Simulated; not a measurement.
# PtSn4, PBEsol with spin-orbit coupling: a self-consistent calculation at fixed positions

Program: an electronic-structure code (development build), plane waves with its own PAW datasets. The cell is a known structure type with other elements put in, at an estimated volume. It was generated, and needn't be a real material.

## Input

Lengths are in Å, energies in eV and positions fractional. Keys for the starting density, mixing and convergence are left out.

```yaml
crystal:
  lattice:
    - [-3.063632, 3.063632, 3.063632]
    - [3.063632, -3.063632, 3.063632]
    - [3.063632, 3.063632, -3.063632]
  atoms:
    - { symbol: Pt, position: [0.0, 0.0, 0.0] }
    - { symbol: Sn, position: [0.5, 0.5, 0.5] }
    - { symbol: Sn, position: [0.5, 0.0, 0.0] }
    - { symbol: Sn, position: [0.0, 0.0, 0.5] }
    - { symbol: Sn, position: [0.0, 0.5, 0.0] }
kpoints:
  mp_grid: { grid: [4, 4, 4], shift: [0.0, 0.0, 0.0] }
magnetization:
  noncollinear: true
  spin_orbit: true
scf:
  occupations: { method: fermi_dirac }
hamiltonian:
  pseudopotentials: { kind: paw_fr }
  xc: pbesol
basis:
  ecutwfc: 420
```

## Result

- Free energy: -36224.4471 eV per cell, -7244.8894 eV per atom (its zero depends on the PAW datasets)
- Energy extrapolated to zero smearing: -36224.3907 eV per cell
- Valence electrons: 74
- k-points at the start of the run: 8
- Spin: spinor wavefunctions, with every site's spin moment under 0.01 μB

Electrons near each atom are the smooth valence density's integral over a sphere (radii in Å: Pt 1.40, Sn 1.40). The spheres may overlap, only waves up to 11 Å⁻¹ are summed, and the values aren't ionic charges.

| Atom | Electrons |
|---|---|
| Pt 1 | 17.40 |
| Sn 2 | 12.36 |
| Sn 3 | 12.36 |
| Sn 4 | 12.36 |
| Sn 5 | 12.36 |

Long-wave Fourier components of the smooth valence density, as its integral over the cell times exp(-iG·r), in electrons:

| h k l | d, Å | Re | Im |
|---|---|---|---|
| 0 0 1 | 4.333 | 13.9 | 0.00 |
| 0 1 0 | 4.333 | 13.9 | 0.00 |
| 0 1 -1 | 4.333 | 13.9 | 0.00 |
| 1 0 0 | 4.333 | 13.9 | 0.00 |
| 1 0 -1 | 4.333 | 13.9 | 0.00 |
| 1 -1 0 | 4.333 | 13.9 | 0.00 |
| 1 1 -1 | 3.064 | -22.0 | 0.00 |
| 1 -1 1 | 3.064 | -22.0 | 0.00 |
| 1 -1 -1 | 3.064 | -22.0 | 0.00 |
| 0 1 1 | 2.501 | 8.92 | 0.00 |
| 0 1 -2 | 2.501 | 8.92 | 0.00 |
| 0 2 -1 | 2.501 | 8.92 | 0.00 |
| 1 0 1 | 2.501 | 8.92 | 0.00 |
| 1 0 -2 | 2.501 | 8.92 | 0.00 |

This state isn't known to be the ground state.
